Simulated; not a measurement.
# O6KClAs4, r2SCAN: a self-consistent calculation at fixed positions

Program: an electronic-structure code (development build), plane waves with its own PAW datasets. The cell is strained, with displaced atoms. It was generated, and needn't be a real material.

## Input

Lengths are in Å, energies in eV and positions fractional. Keys for the starting density, mixing and convergence are left out.

```yaml
crystal:
  lattice:
    - [5.344451, -0.055142, 0.073443]
    - [-2.71998, 4.436219, -0.016639]
    - [0.124176, 0.039208, 8.736809]
  atoms:
    - { symbol: O, position: [0.467714, 0.976014, 0.332044] }
    - { symbol: O, position: [0.522104, 0.527226, 0.309912] }
    - { symbol: O, position: [0.947082, 0.480993, 0.298557] }
    - { symbol: O, position: [0.984635, 0.50657, 0.683476] }
    - { symbol: O, position: [0.542382, 0.532687, 0.69368] }
    - { symbol: O, position: [0.462203, 0.020761, 0.705088] }
    - { symbol: K, position: [0.043077, 0.021024, 0.513602] }
    - { symbol: Cl, position: [0.021486, 0.995739, 0.988999] }
    - { symbol: As, position: [0.349194, 0.679626, 0.217484] }
    - { symbol: As, position: [0.675493, 0.321351, 0.185172] }
    - { symbol: As, position: [0.356599, 0.670748, 0.793011] }
    - { symbol: As, position: [0.629907, 0.322255, 0.805531] }
kpoints:
  mp_grid: { grid: [4, 4, 2], shift: [0.0, 0.0, 0.0] }
magnetization:
  spin_polarized: false
scf:
  occupations: { method: cold, width: 0.0127 }
  lower_state_search: "off"
hamiltonian:
  pseudopotentials: { kind: paw }
  xc: r2scan
basis:
  ecutwfc: 500
```

## Result

- Free energy: -25494.5176 eV per cell, -2124.5431 eV per atom (its zero depends on the PAW datasets)
- Energy extrapolated to zero smearing: -25494.5176 eV per cell
- Valence electrons: 112
- k-points at the start of the run: 20
- Spin: not polarised

Electrons near each atom are the smooth valence density's integral over a sphere (radii in Å: O 0.95, K 1.40, Cl 1.28, As 1.40). The spheres may overlap, only waves up to 11 Å⁻¹ are summed, and the values aren't ionic charges.

| Atom | Electrons |
|---|---|
| O 1 | 5.85 |
| O 2 | 5.79 |
| O 3 | 5.93 |
| O 4 | 5.68 |
| O 5 | 5.94 |
| O 6 | 6.03 |
| K 7 | 7.81 |
| Cl 8 | 6.18 |
| As 9 | 15.53 |
| As 10 | 15.10 |
| As 11 | 15.08 |
| As 12 | 15.83 |

Long-wave Fourier components of the smooth valence density, as its integral over the cell times exp(-iG·r), in electrons:

| h k l | d, Å | Re | Im |
|---|---|---|---|
| 0 0 1 | 8.734 | 2.58 | 1.55 |
| 1 -1 0 | 4.612 | -20.7 | -5.27 |
| 1 0 0 | 4.526 | -27.0 | -0.14 |
| 0 1 0 | 4.408 | -20.0 | 0.78 |
| 0 0 2 | 4.367 | -49.2 | 1.03 |
| 1 -1 1 | 4.112 | -1.02 | 3.63 |
| 1 0 1 | 4.066 | -3.46 | 0.73 |
| 1 -1 -1 | 4.046 | -7.37 | -5.50 |
| 1 0 -1 | 3.972 | -7.48 | 5.13 |
| 0 1 1 | 3.950 | -3.16 | -1.81 |
| 0 1 -1 | 3.920 | -5.36 | -3.35 |
| 1 -1 2 | 3.202 | 28.0 | -0.76 |
| 1 0 2 | 3.189 | 36.6 | -5.94 |
| 1 -1 -2 | 3.141 | 31.3 | -2.92 |

This state isn't known to be the ground state.
